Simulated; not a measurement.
# Yb2In6, PBE +U: a self-consistent calculation at fixed positions

Program: an electronic-structure code (development build), plane waves with its own PAW datasets. The cell matches entry 2310955 of the Crystallography Open Database, at 1.001 times its volume per atom.

## Input

Lengths are in Å, energies in eV and positions fractional. Keys for the starting density, mixing and convergence are left out.

```yaml
crystal:
  lattice:
    - [4.61793315, 4.61793315, 0.0]
    - [0.0, 4.61793315, 4.61793315]
    - [4.61793315, 0.0, 4.61793315]
  atoms:
    - { symbol: Yb, position: [0.0, 0.0, 0.0] }
    - { symbol: Yb, position: [0.5, 0.5, 0.5] }
    - { symbol: In, position: [0.0, 0.5, 0.0] }
    - { symbol: In, position: [0.5, 0.0, 0.5] }
    - { symbol: In, position: [0.0, 0.0, 0.5] }
    - { symbol: In, position: [0.5, 0.5, 0.0] }
    - { symbol: In, position: [0.0, 0.5, 0.5] }
    - { symbol: In, position: [0.5, 0.0, 0.0] }
kpoints:
  mp_grid: { grid: [4, 4, 4], shift: [0.0, 0.0, 0.0] }
magnetization:
  spin_polarized: true
scf:
  occupations: { method: fermi_dirac }
hamiltonian:
  pseudopotentials: { kind: paw }
  xc: pbe
  hubbard:
    projectors: all-electron-ortho-atomic
    sites: [{ species: Yb, l: f, u_eff: 7.07 }]
basis:
  ecutwfc: 420
```

## Result

- Free energy: -61178.9162 eV per cell, -7647.3645 eV per atom (its zero depends on the PAW datasets)
- Energy extrapolated to zero smearing: -61178.8638 eV per cell
- Valence electrons: 126
- k-points at the start of the run: 8
- Spin: collinear, with every site's spin moment under 0.01 μB

Electrons near each atom are the smooth valence density's integral over a sphere (radii in Å: Yb 1.40, In 1.40). The spheres may overlap, only waves up to 11 Å⁻¹ are summed, and the values aren't ionic charges.

| Atom | Electrons |
|---|---|
| Yb 1 | 22.18 |
| Yb 2 | 22.18 |
| In 3 | 11.47 |
| In 4 | 11.47 |
| In 5 | 11.47 |
| In 6 | 11.47 |
| In 7 | 11.47 |
| In 8 | 11.47 |

Long-wave Fourier components of the smooth valence density, as its integral over the cell times exp(-iG·r), in electrons:

| h k l | d, Å | Re | Im |
|---|---|---|---|
| 0 1 1 | 4.618 | 20.0 | 0.00 |
| 1 0 1 | 4.618 | 20.0 | 0.00 |
| 1 1 0 | 4.618 | 20.0 | 0.00 |
| 1 2 1 | 3.265 | 18.3 | 0.00 |
| 2 1 1 | 3.265 | 18.3 | 0.00 |
| 0 1 -1 | 3.265 | 18.3 | 0.00 |
| 1 0 -1 | 3.265 | 18.3 | 0.00 |
| 1 1 2 | 3.265 | 18.3 | 0.00 |
| 1 -1 0 | 3.265 | 18.3 | 0.00 |
| 0 0 2 | 2.666 | 71.0 | 0.00 |
| 0 2 0 | 2.666 | 71.0 | 0.00 |
| 2 0 0 | 2.666 | 71.0 | 0.00 |
| 2 2 2 | 2.666 | 71.0 | 0.00 |
| 0 2 2 | 2.309 | 61.9 | 0.00 |

This state isn't known to be the ground state.
